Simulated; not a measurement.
# Cl16Zr4Br, PBE: a self-consistent calculation at fixed positions

Program: an electronic-structure code (development build), plane waves with its own PAW datasets. The cell is a crystal's, with a point defect. It was generated, and needn't be a real material.

## Input

Lengths are in Å, energies in eV and positions fractional. Keys for the starting density, mixing and convergence are left out.

```yaml
crystal:
  lattice:
    - [6.441075, -0.016501, -0.01353]
    - [-0.019214, 7.48671, -0.00903]
    - [2.2285, -0.02017, 11.90788]
  atoms:
    - { symbol: Cl, position: [0.712492, 0.070282, 0.496204] }
    - { symbol: Cl, position: [0.230747, 0.121946, 0.993091] }
    - { symbol: Cl, position: [0.525832, 0.120501, 0.256246] }
    - { symbol: Cl, position: [0.997274, 0.11228, 0.744606] }
    - { symbol: Cl, position: [0.810252, 0.893723, 0.01541] }
    - { symbol: Cl, position: [0.24646, 0.892487, 0.493506] }
    - { symbol: Cl, position: [0.954976, 0.854319, 0.260669] }
    - { symbol: Cl, position: [0.500271, 0.893704, 0.769578] }
    - { symbol: Zr, position: [0.869792, 0.164831, 0.141841] }
    - { symbol: Zr, position: [0.375879, 0.172001, 0.621597] }
    - { symbol: Zr, position: [0.602631, 0.84292, 0.383916] }
    - { symbol: Zr, position: [0.140076, 0.84499, 0.883372] }
    - { symbol: Cl, position: [0.735666, 0.37484, 0.9745] }
    - { symbol: Cl, position: [0.25085, 0.400312, 0.505397] }
    - { symbol: Cl, position: [0.002666, 0.367055, 0.246869] }
    - { symbol: Cl, position: [0.498098, 0.365386, 0.729995] }
    - { symbol: Cl, position: [0.753629, 0.651966, 0.488799] }
    - { symbol: Cl, position: [0.273054, 0.6245, 0.003871] }
    - { symbol: Cl, position: [0.451353, 0.650236, 0.268857] }
    - { symbol: Cl, position: [0.969445, 0.649497, 0.753377] }
    - { symbol: Br, position: [0.554459, 0.363279, 0.357772] }
kpoints:
  mp_grid: { grid: [3, 3, 2], shift: [0.0, 0.0, 0.0] }
magnetization:
  spin_polarized: false
scf:
  occupations: { method: fermi_dirac }
  lower_state_search: "off"
hamiltonian:
  pseudopotentials: { kind: paw }
  xc: pbe
basis:
  ecutwfc: 420
```

## Result

- Free energy: -36818.0071 eV per cell, -1753.2384 eV per atom (its zero depends on the PAW datasets)
- Energy extrapolated to zero smearing: -36817.9418 eV per cell
- Valence electrons: 167
- k-points at the start of the run: 10
- Spin: not polarised

Electrons near each atom are the smooth valence density's integral over a sphere (radii in Å: Cl 1.28, Zr 1.40, Br 1.40). The spheres may overlap, only waves up to 11 Å⁻¹ are summed, and the values aren't ionic charges.

| Atom | Electrons |
|---|---|
| Cl 1 | 6.35 |
| Cl 2 | 6.22 |
| Cl 3 | 6.40 |
| Cl 4 | 6.17 |
| Cl 5 | 6.28 |
| Cl 6 | 6.24 |
| Cl 7 | 6.23 |
| Cl 8 | 6.20 |
| Zr 9 | 9.93 |
| Zr 10 | 10.02 |
| Zr 11 | 10.29 |
| Zr 12 | 9.83 |
| Cl 13 | 6.10 |
| Cl 14 | 6.25 |
| Cl 15 | 6.30 |
| Cl 16 | 6.29 |
| Cl 17 | 6.29 |
| Cl 18 | 6.17 |
| Cl 19 | 6.29 |
| Cl 20 | 6.16 |
| Br 21 | 6.32 |

Long-wave Fourier components of the smooth valence density, as its integral over the cell times exp(-iG·r), in electrons:

| h k l | d, Å | Re | Im |
|---|---|---|---|
| 0 0 1 | 11.912 | -6.65 | -6.13 |
| 0 1 0 | 7.487 | 22.0 | -1.75 |
| 0 1 -1 | 6.346 | 2.69 | -1.57 |
| 1 0 0 | 6.334 | -6.69 | 2.02 |
| 0 1 1 | 6.332 | 0.53 | 3.37 |
| 1 0 1 | 6.069 | 45.8 | 1.39 |
| 0 0 2 | 5.956 | -0.47 | 9.93 |
| 1 0 -1 | 5.213 | 5.26 | -4.63 |
| 1 -1 0 | 4.846 | 2.15 | -2.61 |
| 1 1 0 | 4.824 | 4.34 | 7.15 |
| 1 0 2 | 4.796 | -2.61 | -11.8 |
| 1 -1 1 | 4.727 | 18.2 | 2.83 |
| 1 1 1 | 4.701 | 23.6 | -8.16 |
| 0 1 -2 | 4.667 | 28.0 | 5.56 |

This state isn't known to be the ground state.
